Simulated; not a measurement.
# GeV3, r2SCAN: a self-consistent calculation at fixed positions

Program: an electronic-structure code (development build), plane waves with its own PAW datasets. The cell is a known structure type with other elements put in, then strained and with its atoms displaced. It was generated, and needn't be a real material.

## Input

Lengths are in Å, energies in eV and positions fractional. Keys for the starting density, mixing and convergence are left out.

```yaml
crystal:
  lattice:
    - [4.111338, -0.022334, 0.006764]
    - [-0.022334, 3.938306, 0.020724]
    - [0.006764, 0.020724, 3.914832]
  atoms:
    - { symbol: Ge, position: [0.009749, 0.003801, 0.992948] }
    - { symbol: V, position: [0.000477, 0.498529, 0.505405] }
    - { symbol: V, position: [0.487621, 0.011957, 0.505796] }
    - { symbol: V, position: [0.496649, 0.490333, 0.993155] }
kpoints:
  mp_grid: { grid: [5, 5, 5], shift: [0.0, 0.5, 0.0] }
magnetization:
  spin_polarized: false
scf:
  occupations: { method: fermi_dirac, width: 0.0298 }
  lower_state_search: "off"
hamiltonian:
  pseudopotentials: { kind: paw }
  xc: r2scan
basis:
  ecutwfc: 500
```

## Result

- Free energy: -13054.3661 eV per cell, -3263.5915 eV per atom (its zero depends on the PAW datasets)
- Energy extrapolated to zero smearing: -13054.3587 eV per cell
- Valence electrons: 53
- k-points at the start of the run: 63
- Spin: not polarised

Electrons near each atom are the smooth valence density's integral over a sphere (radii in Å: Ge 1.40, V 1.40). The spheres may overlap, only waves up to 11 Å⁻¹ are summed, and the values aren't ionic charges.

| Atom | Electrons |
|---|---|
| Ge 1 | 13.10 |
| V 2 | 12.05 |
| V 3 | 12.09 |
| V 4 | 12.08 |

Long-wave Fourier components of the smooth valence density, as its integral over the cell times exp(-iG·r), in electrons:

| h k l | d, Å | Re | Im |
|---|---|---|---|
| 1 0 0 | 4.111 | 1.15 | -1.73 |
| 0 1 0 | 3.938 | 1.15 | -1.72 |
| 0 0 1 | 3.915 | 1.16 | 1.62 |
| 1 -1 0 | 2.860 | 1.56 | -1.82 |
| 1 0 1 | 2.840 | 1.50 | -0.04 |
| 1 0 -1 | 2.830 | 1.39 | -0.13 |
| 1 1 0 | 2.828 | 1.43 | -0.20 |
| 0 1 1 | 2.791 | 1.59 | 0.05 |
| 0 1 -1 | 2.762 | 1.49 | -0.12 |
| 1 -1 -1 | 2.315 | 27.8 | 0.18 |
| 1 -1 1 | 2.303 | 27.8 | 0.53 |
| 1 1 1 | 2.303 | 27.8 | 0.09 |
| 1 1 -1 | 2.282 | 27.5 | -0.25 |
| 2 0 0 | 2.056 | 24.7 | 0.21 |

This state isn't known to be the ground state.
